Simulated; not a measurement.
# I2Tl2Cd2Se6, a composed functional: a self-consistent calculation at fixed positions

Program: an electronic-structure code (development build), plane waves with its own PAW datasets. The cell is a known structure type with other elements put in, at an estimated volume. It was generated, and needn't be a real material.

## Input

Lengths are in Å, energies in eV and positions fractional. Keys for the starting density, mixing and convergence are left out.

```yaml
crystal:
  lattice:
    - [4.243481, 0.0, 0.0]
    - [2.121741, -7.786855, 0.0]
    - [0.0, 0.0, -11.05506]
  atoms:
    - { symbol: I, position: [0.0, 0.0, 0.0] }
    - { symbol: I, position: [0.0, 0.0, 0.5] }
    - { symbol: Tl, position: [0.74249, 0.51502, 0.75] }
    - { symbol: Tl, position: [0.25751, 0.48498, 0.25] }
    - { symbol: Cd, position: [0.45927, 0.08146, 0.75] }
    - { symbol: Cd, position: [0.54073, 0.91854, 0.25] }
    - { symbol: Se, position: [0.37827, 0.24346, 0.9512] }
    - { symbol: Se, position: [0.62173, 0.75654, 0.4512] }
    - { symbol: Se, position: [0.62173, 0.75654, 0.0488] }
    - { symbol: Se, position: [0.37827, 0.24346, 0.5488] }
    - { symbol: Se, position: [0.06034, 0.87932, 0.75] }
    - { symbol: Se, position: [0.93966, 0.12068, 0.25] }
kpoints:
  mp_grid: { grid: [5, 3, 2], shift: [0.0, 0.5, 0.5] }
magnetization:
  spin_polarized: false
scf:
  occupations: { method: fermi_dirac }
  lower_state_search: "off"
hamiltonian:
  pseudopotentials: { kind: paw }
  xc: { exchange: { slater: 0.25, b88: 0.75 }, correlation: pbe }
basis:
  ecutwfc: 420
```

## Result

- Free energy: -86825.1014 eV per cell, -7235.4251 eV per atom (its zero depends on the PAW datasets)
- Energy extrapolated to zero smearing: -86825.0124 eV per cell
- Valence electrons: 196
- k-points at the start of the run: 8
- Spin: not polarised

Electrons near each atom are the smooth valence density's integral over a sphere (radii in Å: I 1.40, Tl 1.40, Cd 1.40, Se 1.40). The spheres may overlap, only waves up to 11 Å⁻¹ are summed, and the values aren't ionic charges.

| Atom | Electrons |
|---|---|
| I 1 | 14.92 |
| I 2 | 14.92 |
| Tl 3 | 11.10 |
| Tl 4 | 11.10 |
| Cd 5 | 18.89 |
| Cd 6 | 18.89 |
| Se 7 | 14.86 |
| Se 8 | 14.86 |
| Se 9 | 14.86 |
| Se 10 | 14.86 |
| Se 11 | 14.97 |
| Se 12 | 14.97 |

Long-wave Fourier components of the smooth valence density, as its integral over the cell times exp(-iG·r), in electrons:

| h k l | d, Å | Re | Im |
|---|---|---|---|
| 0 1 0 | 7.787 | 64.6 | 0.00 |
| 0 1 1 | 6.366 | 13.1 | 0.00 |
| 0 1 -1 | 6.366 | -13.1 | 0.00 |
| 0 0 2 | 5.527 | -9.58 | 0.00 |
| 0 1 2 | 4.507 | -1.39 | 0.00 |
| 0 1 -2 | 4.507 | -1.39 | 0.00 |
| 1 1 0 | 4.094 | -19.8 | 0.00 |
| 1 0 0 | 4.094 | -19.8 | 0.00 |
| 0 2 0 | 3.893 | 8.63 | 0.00 |
| 1 1 1 | 3.839 | -10.4 | 0.00 |
| 1 1 -1 | 3.839 | 10.4 | 0.00 |
| 1 0 1 | 3.839 | 10.4 | 0.00 |
| 1 0 -1 | 3.839 | -10.4 | 0.00 |
| 0 2 1 | 3.672 | 5.73 | 0.00 |

This state isn't known to be the ground state.
